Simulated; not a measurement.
# O6Sr2GdRe, PBE +U: a self-consistent calculation at fixed positions

Program: an electronic-structure code (development build), plane waves with its own PAW datasets. The cell is strained, with displaced atoms. It was generated, and needn't be a real material.

## Input

Lengths are in Å, energies in eV and positions fractional. Keys for the starting density, mixing and convergence are left out.

```yaml
crystal:
  lattice:
    - [-0.051324, 4.406949, 4.057007]
    - [4.237954, 0.118118, 3.887565]
    - [4.228558, 4.22811, 0.127515]
  atoms:
    - { symbol: O, position: [0.755213, 0.246947, 0.241892] }
    - { symbol: O, position: [0.251163, 0.753298, 0.240842] }
    - { symbol: O, position: [0.254016, 0.758812, 0.753529] }
    - { symbol: O, position: [0.747617, 0.265837, 0.746169] }
    - { symbol: O, position: [0.219385, 0.267519, 0.776701] }
    - { symbol: O, position: [0.76123, 0.737477, 0.242897] }
    - { symbol: Sr, position: [0.249374, 0.264162, 0.230428] }
    - { symbol: Sr, position: [0.745696, 0.740903, 0.763586] }
    - { symbol: Gd, position: [0.494479, 0.492793, 0.508569], spin: 7.0 }
    - { symbol: Re, position: [0.01515, 0.010883, 0.971527], spin: -2.0 }
kpoints:
  mp_grid: { grid: [4, 4, 4], shift: [0.5, 0.0, 0.5] }
magnetization:
  spin_polarized: true
scf:
  occupations: { method: fermi_dirac, width: 0.0477 }
hamiltonian:
  pseudopotentials: { kind: paw }
  xc: pbe
  hubbard:
    projectors: all-electron-ortho-atomic
    sites:
      - { species: Gd, l: f, u_eff: 6.51 }
      - { species: Re, l: d, u_eff: 2.51 }
      - { species: O, l: p, u_eff: 0.0 }
    v: [{ species: [Gd, O], l: [f, p], v: 0.77, r_cut: 2.364 }]
basis:
  ecutwfc: 420
```

## Result

- Free energy: -30698.6251 eV per cell, -3069.8625 eV per atom (its zero depends on the PAW datasets)
- Energy extrapolated to zero smearing: -30698.6195 eV per cell
- Valence electrons: 89
- k-points at the start of the run: 32
- Spin: collinear
- Total spin moment of the cell: about 5.0 μB

Electrons near each atom are the smooth valence density's integral over a sphere (radii in Å: O 0.95, Sr 1.40, Gd 1.40, Re 1.40). The spheres may overlap, only waves up to 11 Å⁻¹ are summed, and the values aren't ionic charges. The spin moments are the program's own, from other spheres that don't overlap.

| Atom | Electrons | Spin moment, μB |
|---|---|---|
| O 1 | 5.66 | -0.02 |
| O 2 | 5.66 | -0.03 |
| O 3 | 5.71 | -0.04 |
| O 4 | 5.70 | -0.05 |
| O 5 | 5.90 | -0.04 |
| O 6 | 5.75 | -0.01 |
| Sr 7 | 7.97 | -0.01 |
| Sr 8 | 7.97 | 0.00 |
| Gd 9 | 16.62 | 6.61 |
| Re 10 | 13.98 | -0.80 |

Long-wave Fourier components of the smooth valence density, as its integral over the cell times exp(-iG·r), in electrons:

| h k l | d, Å | Re | Im |
|---|---|---|---|
| 1 0 0 | 4.926 | -1.60 | -1.38 |
| 1 1 1 | 4.849 | -2.52 | -0.21 |
| 0 1 0 | 4.654 | -4.82 | -1.29 |
| 0 0 1 | 4.645 | 0.26 | 2.54 |
| 0 1 1 | 4.258 | 21.4 | 0.05 |
| 1 0 1 | 4.250 | 21.6 | -0.45 |
| 1 1 0 | 3.901 | 21.0 | -2.15 |
| 1 -1 0 | 3.029 | 18.7 | 0.16 |
| 1 1 2 | 2.988 | 18.2 | 0.85 |
| 2 1 1 | 2.984 | 18.5 | -0.54 |
| 1 0 -1 | 2.890 | 17.8 | -2.23 |
| 1 2 1 | 2.863 | 17.8 | 0.42 |
| 0 1 -1 | 2.775 | 16.6 | -0.92 |
| 2 0 1 | 2.610 | -1.90 | -0.19 |

This state isn't known to be the ground state.
